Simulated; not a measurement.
# Bi4Sm2Au2, PBE: a self-consistent calculation at fixed positions

Program: an electronic-structure code (development build), plane waves with its own PAW datasets. The cell is disordered. It was generated, and needn't be a real material.

## Input

Lengths are in Å, energies in eV and positions fractional. Keys for the starting density, mixing and convergence are left out.

```yaml
crystal:
  lattice:
    - [6.803394, 0.758759, -0.047607]
    - [0.315763, 5.076623, -0.38354]
    - [0.90848, 0.55754, 6.532499]
  atoms:
    - { symbol: Bi, position: [0.401817, 0.004721, 0.165929] }
    - { symbol: Bi, position: [0.269571, 0.725923, 0.844488] }
    - { symbol: Sm, position: [0.834115, 0.100644, 0.964972] }
    - { symbol: Sm, position: [0.046519, 0.51459, 0.237413] }
    - { symbol: Bi, position: [0.832094, 0.615057, 0.686498] }
    - { symbol: Bi, position: [0.089472, 0.995883, 0.514306] }
    - { symbol: Au, position: [0.516757, 0.563027, 0.462367] }
    - { symbol: Au, position: [0.362809, 0.205329, 0.727473] }
kpoints:
  mp_grid: { grid: [3, 4, 3], shift: [0.5, 0.5, 0.5] }
magnetization:
  spin_polarized: false
scf:
  occupations: { method: fermi_dirac }
  lower_state_search: "off"
hamiltonian:
  pseudopotentials: { kind: paw }
  xc: pbe
basis:
  ecutwfc: 420
```

## Result

- Free energy: -92364.0007 eV per cell, -11545.5001 eV per atom (its zero depends on the PAW datasets)
- Energy extrapolated to zero smearing: -92363.1746 eV per cell
- Valence electrons: 130
- k-points at the start of the run: 18
- Spin: not polarised

Electrons near each atom are the smooth valence density's integral over a sphere (radii in Å: Bi 1.40, Sm 1.40, Au 1.40). The spheres may overlap, only waves up to 11 Å⁻¹ are summed, and the values aren't ionic charges.

| Atom | Electrons |
|---|---|
| Bi 1 | 12.94 |
| Bi 2 | 13.08 |
| Sm 3 | 13.77 |
| Sm 4 | 13.79 |
| Bi 5 | 12.98 |
| Bi 6 | 13.04 |
| Au 7 | 17.79 |
| Au 8 | 17.92 |

Long-wave Fourier components of the smooth valence density, as the integral over the cell of the density times exp(-iG·r), in electrons:

| h k l | d, Å | Re | Im |
|---|---|---|---|
| 1 0 0 | 6.679 | -2.93 | -19.2 |
| 0 0 1 | 6.555 | -8.77 | 14.8 |
| 1 0 1 | 5.038 | 7.51 | -1.18 |
| 0 1 0 | 5.024 | 0.16 | 3.86 |
| 1 1 0 | 4.394 | 0.19 | -6.74 |
| 1 0 -1 | 4.386 | 4.71 | 5.95 |
| 0 1 -1 | 3.999 | 14.7 | -10.6 |
| 0 1 1 | 3.976 | 19.6 | -3.33 |
| 1 1 1 | 3.803 | -10.7 | 17.5 |
| 1 -1 0 | 3.720 | 2.58 | -13.2 |
| 1 1 -1 | 3.513 | 0.90 | 9.60 |
| 1 -1 1 | 3.354 | -17.8 | 28.8 |
| 2 0 0 | 3.340 | 7.58 | 22.9 |
| 0 0 2 | 3.277 | -6.58 | -2.34 |

This state isn't known to be the ground state. Spin polarisation was switched off, and a magnetic state may lie much lower.
